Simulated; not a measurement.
# Co2TaGa, a composed functional: a self-consistent calculation at fixed positions

Program: an electronic-structure code (development build), plane waves with its own PAW datasets. The cell is strained, with displaced atoms. It was generated, and needn't be a real material.

## Input

Lengths are in Å, energies in eV and positions fractional. Keys for the starting density, mixing and convergence are left out.

```yaml
crystal:
  lattice:
    - [-0.045818, 2.734077, 2.945922]
    - [2.889769, -0.066942, 2.967046]
    - [2.88864, 2.754072, -0.065812]
  atoms:
    - { symbol: Co, position: [0.225635, 0.258777, 0.255271], spin: 3.0 }
    - { symbol: Co, position: [0.731115, 0.736209, 0.792024], spin: 3.0 }
    - { symbol: Ta, position: [0.478587, 0.521492, 0.495076] }
    - { symbol: Ga, position: [0.046065, 0.010302, 0.977735] }
kpoints:
  mp_grid: { grid: [5, 5, 5], shift: [0, 0, 0] }
magnetization:
  spin_polarized: true
scf:
  occupations: { method: fermi_dirac }
hamiltonian:
  pseudopotentials: { kind: paw }
  xc: { exchange: pbesol, correlation: pbesol, exx: { coeff: 0.251 } }
basis:
  ecutwfc: 420
```

## Result

- Free energy: -23797.1782 eV per cell, -5949.2945 eV per atom (its zero depends on the PAW datasets)
- Energy extrapolated to zero smearing: -23797.1764 eV per cell
- Valence electrons: 60
- k-points at the start of the run: 63
- Spin: collinear
- Total spin moment of the cell: about 2.0 μB

Electrons near each atom are the smooth valence density's integral over a sphere (radii in Å: Co 1.39, Ta 1.40, Ga 1.40). The spheres may overlap, only waves up to 11 Å⁻¹ are summed, and the values aren't ionic charges. The spin moments are the program's own, from other spheres that don't overlap.

| Atom | Electrons | Spin moment, μB |
|---|---|---|
| Co 1 | 17.36 | 1.27 |
| Co 2 | 17.36 | 1.27 |
| Ta 3 | 11.58 | -0.15 |
| Ga 4 | 12.76 | -0.01 |

Long-wave Fourier components of the smooth valence density, as the integral over the cell of the density times exp(-iG·r), in electrons:

| h k l | d, Å | Re | Im |
|---|---|---|---|
| 0 1 0 | 3.372 | 0.41 | 0.36 |
| 0 0 1 | 3.366 | 5.24 | 0.65 |
| 1 0 0 | 3.337 | 2.41 | -3.69 |
| 1 1 1 | 3.267 | 0.50 | -2.27 |
| 1 1 0 | 2.988 | -9.93 | -7.02 |
| 0 1 1 | 2.912 | -9.50 | 3.33 |
| 1 0 1 | 2.776 | -9.62 | -0.01 |
| 1 0 -1 | 2.102 | 29.3 | 2.97 |
| 1 2 1 | 2.069 | 30.2 | -1.96 |
| 0 1 -1 | 2.065 | 29.6 | 1.14 |
| 1 -1 0 | 2.026 | 29.3 | 1.67 |
| 2 1 1 | 2.004 | 28.3 | -0.14 |
| 1 1 2 | 1.993 | 28.7 | -3.03 |
| 1 1 -1 | 1.805 | 0.12 | -3.82 |

This state isn't known to be the ground state.
